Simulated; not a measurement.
# Na6Al2P4, PBE: a self-consistent calculation at fixed positions

Program: an electronic-structure code (development build), plane waves with its own PAW datasets. The cell is strained, with displaced atoms. It was generated, and needn't be a real material.

## Input

Lengths are in Å, energies in eV and positions fractional. Keys for the starting density, mixing and convergence are left out.

```yaml
crystal:
  lattice:
    - [-0.023694, 0.119699, 6.386548]
    - [6.380866, -0.22593, -0.026407]
    - [2.982221, 6.623821, -3.076537]
  atoms:
    - { symbol: Na, position: [0.235778, 0.494239, 0.995635] }
    - { symbol: Na, position: [0.746463, 0.495009, 0.003161] }
    - { symbol: Al, position: [0.249137, 0.008802, 0.994333] }
    - { symbol: Al, position: [0.767057, 0.989552, 0.009772] }
    - { symbol: P, position: [0.097263, 0.09343, 0.203216] }
    - { symbol: P, position: [0.8974, 0.898117, 0.793746] }
    - { symbol: P, position: [0.402889, 0.302509, 0.799621] }
    - { symbol: P, position: [0.60492, 0.699242, 0.208013] }
    - { symbol: Na, position: [0.322562, 0.9989, 0.623222] }
    - { symbol: Na, position: [0.677587, 0.010374, 0.377613] }
    - { symbol: Na, position: [0.209926, 0.607763, 0.394791] }
    - { symbol: Na, position: [0.813285, 0.362438, 0.625975] }
kpoints:
  mp_grid: { grid: [3, 3, 3], shift: [0.5, 0.5, 0.0] }
magnetization:
  spin_polarized: false
scf:
  occupations: { method: fermi_dirac }
  lower_state_search: "off"
hamiltonian:
  pseudopotentials: { kind: paw }
  xc: pbe
basis:
  ecutwfc: 420
```

## Result

- Free energy: -13022.1086 eV per cell, -1085.1757 eV per atom (its zero depends on the PAW datasets)
- Energy extrapolated to zero smearing: -13022.1085 eV per cell
- Valence electrons: 80
- k-points at the start of the run: 14
- Spin: not polarised

Electrons near each atom are the smooth valence density's integral over a sphere (radii in Å: Na 1.40, Al 1.40, P 1.39). The spheres may overlap, only waves up to 11 Å⁻¹ are summed, and the values aren't ionic charges.

| Atom | Electrons |
|---|---|
| Na 1 | 8.37 |
| Na 2 | 8.38 |
| Al 3 | 2.15 |
| Al 4 | 2.20 |
| P 5 | 4.57 |
| P 6 | 4.53 |
| P 7 | 4.50 |
| P 8 | 4.46 |
| Na 9 | 8.28 |
| Na 10 | 8.29 |
| Na 11 | 8.23 |
| Na 12 | 8.25 |

Long-wave Fourier components of the smooth valence density, as the integral over the cell of the density times exp(-iG·r), in electrons:

| h k l | d, Å | Re | Im |
|---|---|---|---|
| 0 0 1 | 6.781 | 1.59 | 0.81 |
| 0 1 0 | 5.922 | -3.63 | -1.87 |
| 1 0 0 | 5.861 | -1.19 | -0.07 |
| 1 0 -1 | 5.694 | 1.38 | -0.01 |
| 0 1 1 | 5.622 | -4.25 | -0.09 |
| 1 -1 -1 | 4.522 | 1.14 | -0.75 |
| 1 1 0 | 4.495 | -0.08 | 0.43 |
| 1 -1 0 | 3.899 | -9.06 | 1.79 |
| 0 1 -1 | 3.810 | -22.9 | -0.01 |
| 1 1 -1 | 3.784 | -8.13 | -0.86 |
| 1 0 1 | 3.756 | 2.20 | 1.56 |
| 1 1 1 | 3.711 | 6.56 | -0.65 |
| 1 -1 -2 | 3.639 | 7.91 | 0.22 |
| 1 0 -2 | 3.626 | -0.57 | -0.62 |

This state isn't known to be the ground state.
